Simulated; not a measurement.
# MoO3, r2SCAN with spin-orbit coupling: a self-consistent calculation at fixed positions

Program: an electronic-structure code (development build), plane waves with its own PAW datasets. The cell is a known structure type with other elements put in, at an estimated volume. It was generated, and needn't be a real material.

## Input

Lengths are in Å, energies in eV and positions fractional. Keys for the starting density, mixing and convergence are left out.

```yaml
crystal:
  lattice:
    - [3.818508, 0.0, 0.0]
    - [0.0, 3.818508, 0.0]
    - [0.0, 0.0, 3.818508]
  atoms:
    - { symbol: Mo, position: [0.0, 0.0, 0.0] }
    - { symbol: O, position: [0.5, 0.0, 0.0] }
    - { symbol: O, position: [0.0, 0.5, 0.0] }
    - { symbol: O, position: [0.0, 0.0, 0.5] }
kpoints:
  mp_grid: { grid: [5, 5, 5], shift: [0.5, 0.5, 0.5] }
magnetization:
  noncollinear: true
  spin_orbit: true
scf:
  occupations: { method: fermi_dirac }
hamiltonian:
  pseudopotentials: { kind: paw_fr }
  xc: r2scan
basis:
  ecutwfc: 500
```

## Result

- Free energy: -6667.5358 eV per cell, -1666.8840 eV per atom (its zero depends on the PAW datasets)
- Energy extrapolated to zero smearing: -6667.5340 eV per cell
- Valence electrons: 32
- k-points at the start of the run: 10
- Spin: spinor wavefunctions, with every site's spin moment under 0.01 μB

Electrons near each atom are the smooth valence density's integral over a sphere (radii in Å: Mo 1.40, O 0.95). The spheres may overlap, only waves up to 11 Å⁻¹ are summed, and the values aren't ionic charges.

| Atom | Electrons |
|---|---|
| Mo 1 | 13.61 |
| O 2 | 5.76 |
| O 3 | 5.76 |
| O 4 | 5.76 |

Long-wave Fourier components of the smooth valence density, as the integral over the cell of the density times exp(-iG·r), in electrons:

| h k l | d, Å | Re | Im |
|---|---|---|---|
| 0 0 1 | 3.818 | 14.0 | 0.00 |
| 0 1 0 | 3.818 | 14.0 | 0.00 |
| 1 0 0 | 3.818 | 14.0 | 0.00 |
| 0 1 1 | 2.700 | 2.45 | 0.00 |
| 0 1 -1 | 2.700 | 2.45 | 0.00 |
| 1 0 1 | 2.700 | 2.45 | 0.00 |
| 1 0 -1 | 2.700 | 2.45 | 0.00 |
| 1 1 0 | 2.700 | 2.45 | 0.00 |
| 1 -1 0 | 2.700 | 2.45 | 0.00 |
| 1 1 1 | 2.205 | -5.18 | 0.00 |
| 1 1 -1 | 2.205 | -5.18 | 0.00 |
| 1 -1 1 | 2.205 | -5.18 | 0.00 |
| 1 -1 -1 | 2.205 | -5.18 | 0.00 |
| 0 0 2 | 1.909 | 12.5 | 0.00 |

This state isn't known to be the ground state.
